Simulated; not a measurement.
# Sr3MgTa2O9, PBE: a self-consistent calculation at fixed positions

Program: an electronic-structure code (development build), plane waves with its own PAW datasets. The cell is a known structure type with other elements put in, at an estimated volume. It was generated, and needn't be a real material.

## Input

Lengths are in Å, energies in eV and positions fractional. Keys for the starting density, mixing and convergence are left out.

```yaml
crystal:
  lattice:
    - [5.57959, 0.0, 0.0]
    - [-2.78979, 4.832066, 0.0]
    - [0.0, 0.0, 6.855092]
  atoms:
    - { symbol: Sr, position: [0.33333, 0.66667, 0.665] }
    - { symbol: Sr, position: [0.66667, 0.33333, 0.335] }
    - { symbol: Sr, position: [0.0, 0.0, 0.0] }
    - { symbol: Mg, position: [0.0, 0.0, 0.5] }
    - { symbol: Ta, position: [0.33333, 0.66667, 0.1776] }
    - { symbol: Ta, position: [0.66667, 0.33333, 0.8224] }
    - { symbol: O, position: [0.5, 0.0, 0.0] }
    - { symbol: O, position: [0.0, 0.5, 0.0] }
    - { symbol: O, position: [0.5, 0.5, 0.0] }
    - { symbol: O, position: [0.17082, 0.34164, 0.32515] }
    - { symbol: O, position: [0.65836, 0.82918, 0.32515] }
    - { symbol: O, position: [0.17082, 0.82918, 0.32515] }
    - { symbol: O, position: [0.34164, 0.17082, 0.67485] }
    - { symbol: O, position: [0.82918, 0.65836, 0.67485] }
    - { symbol: O, position: [0.82918, 0.17082, 0.67485] }
kpoints:
  mp_grid: { grid: [4, 4, 3], shift: [0.0, 0.0, 0.5] }
magnetization:
  spin_polarized: false
scf:
  occupations: { method: gaussian, width: 0.2595 }
  lower_state_search: "off"
hamiltonian:
  pseudopotentials: { kind: paw }
  xc: pbe
basis:
  ecutwfc: 420
```

## Result

- Free energy: -37550.1634 eV per cell, -2503.3442 eV per atom (its zero depends on the PAW datasets)
- Energy extrapolated to zero smearing: -37550.1634 eV per cell
- Valence electrons: 120
- k-points at the start of the run: 9
- Spin: not polarised

Electrons near each atom are the smooth valence density's integral over a sphere (radii in Å: Sr 1.40, Mg 1.40, Ta 1.40, O 0.95). The spheres may overlap, only waves up to 11 Å⁻¹ are summed, and the values aren't ionic charges.

| Atom | Electrons |
|---|---|
| Sr 1 | 8.04 |
| Sr 2 | 8.04 |
| Sr 3 | 8.05 |
| Mg 4 | 9.94 |
| Ta 5 | 12.50 |
| Ta 6 | 12.50 |
| O 7 | 5.81 |
| O 8 | 5.81 |
| O 9 | 5.81 |
| O 10 | 5.81 |
| O 11 | 5.81 |
| O 12 | 5.81 |
| O 13 | 5.81 |
| O 14 | 5.81 |
| O 15 | 5.81 |

Long-wave Fourier components of the smooth valence density, as its integral over the cell times exp(-iG·r), in electrons:

| h k l | d, Å | Re | Im |
|---|---|---|---|
| 0 0 1 | 6.855 | 1.94 | 0.00 |
| 0 1 0 | 4.832 | -2.01 | 0.00 |
| 1 0 0 | 4.832 | -2.01 | 0.00 |
| 1 -1 0 | 4.832 | -2.01 | 0.00 |
| 0 1 1 | 3.950 | 2.89 | 0.00 |
| 0 1 -1 | 3.950 | -21.9 | 0.00 |
| 1 0 1 | 3.950 | -21.9 | 0.00 |
| 1 0 -1 | 3.950 | 2.89 | 0.00 |
| 1 -1 1 | 3.950 | 2.89 | 0.00 |
| 1 -1 -1 | 3.950 | -21.9 | 0.00 |
| 0 0 2 | 3.428 | -4.00 | 0.00 |
| 0 1 2 | 2.796 | 18.5 | 0.00 |
| 0 1 -2 | 2.796 | 2.38 | 0.00 |
| 1 0 2 | 2.796 | 2.38 | 0.00 |

This state isn't known to be the ground state.
